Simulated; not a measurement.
# Ba2C, PBEsol: a self-consistent calculation at fixed positions

Program: an electronic-structure code (development build), plane waves with its own PAW datasets. The cell is a known structure type with other elements put in, at an estimated volume. It was generated, and needn't be a real material.

## Input

Lengths are in Å, energies in eV and positions fractional. Keys for the starting density, mixing and convergence are left out.

```yaml
crystal:
  lattice:
    - [2.012757, 3.486191, 0.0]
    - [-2.012757, 3.486191, 0.0]
    - [0.0, -2.324127, 7.468533]
  atoms:
    - { symbol: Ba, position: [0.26647, 0.26647, 0.79941] }
    - { symbol: Ba, position: [0.73353, 0.73353, 0.20059] }
    - { symbol: C, position: [0.0, 0.0, 0.0] }
kpoints:
  mp_grid: { grid: [5, 5, 3], shift: [0.0, 0.0, 0.5] }
magnetization:
  spin_polarized: false
scf:
  occupations: { method: fermi_dirac, width: 0.077 }
  lower_state_search: "off"
hamiltonian:
  pseudopotentials: { kind: paw }
  xc: pbesol
basis:
  ecutwfc: 420
```

## Result

- Free energy: -11970.3295 eV per cell, -3990.1098 eV per atom (its zero depends on the PAW datasets)
- Energy extrapolated to zero smearing: -11970.2982 eV per cell
- Valence electrons: 24
- k-points at the start of the run: 24
- Spin: not polarised

Electrons near each atom are the smooth valence density's integral over a sphere (radii in Å: Ba 1.40, C 1.06). The spheres may overlap, only waves up to 11 Å⁻¹ are summed, and the values aren't ionic charges.

| Atom | Electrons |
|---|---|
| Ba 1 | 7.46 |
| Ba 2 | 7.46 |
| C 3 | 3.46 |

Long-wave Fourier components of the smooth valence density, as its integral over the cell times exp(-iG·r), in electrons:

| h k l | d, Å | Re | Im |
|---|---|---|---|
| 0 0 1 | 7.468 | 8.95 | 0.00 |
| 0 0 2 | 3.734 | -4.76 | 0.00 |
| 1 1 -1 | 3.445 | 2.00 | 0.00 |
| 0 1 0 | 3.445 | 2.00 | 0.00 |
| 1 0 0 | 3.445 | 2.00 | 0.00 |
| 1 1 0 | 3.329 | -5.29 | 0.00 |
| 0 1 -1 | 3.329 | -5.29 | 0.00 |
| 1 0 -1 | 3.329 | -5.29 | 0.00 |
| 1 1 -2 | 2.960 | 8.63 | 0.00 |
| 0 1 1 | 2.960 | 8.63 | 0.00 |
| 1 0 1 | 2.960 | 8.63 | 0.00 |
| 1 1 1 | 2.752 | -0.66 | 0.00 |
| 0 1 -2 | 2.752 | -0.66 | 0.00 |
| 1 0 -2 | 2.752 | -0.66 | 0.00 |

This state isn't known to be the ground state.
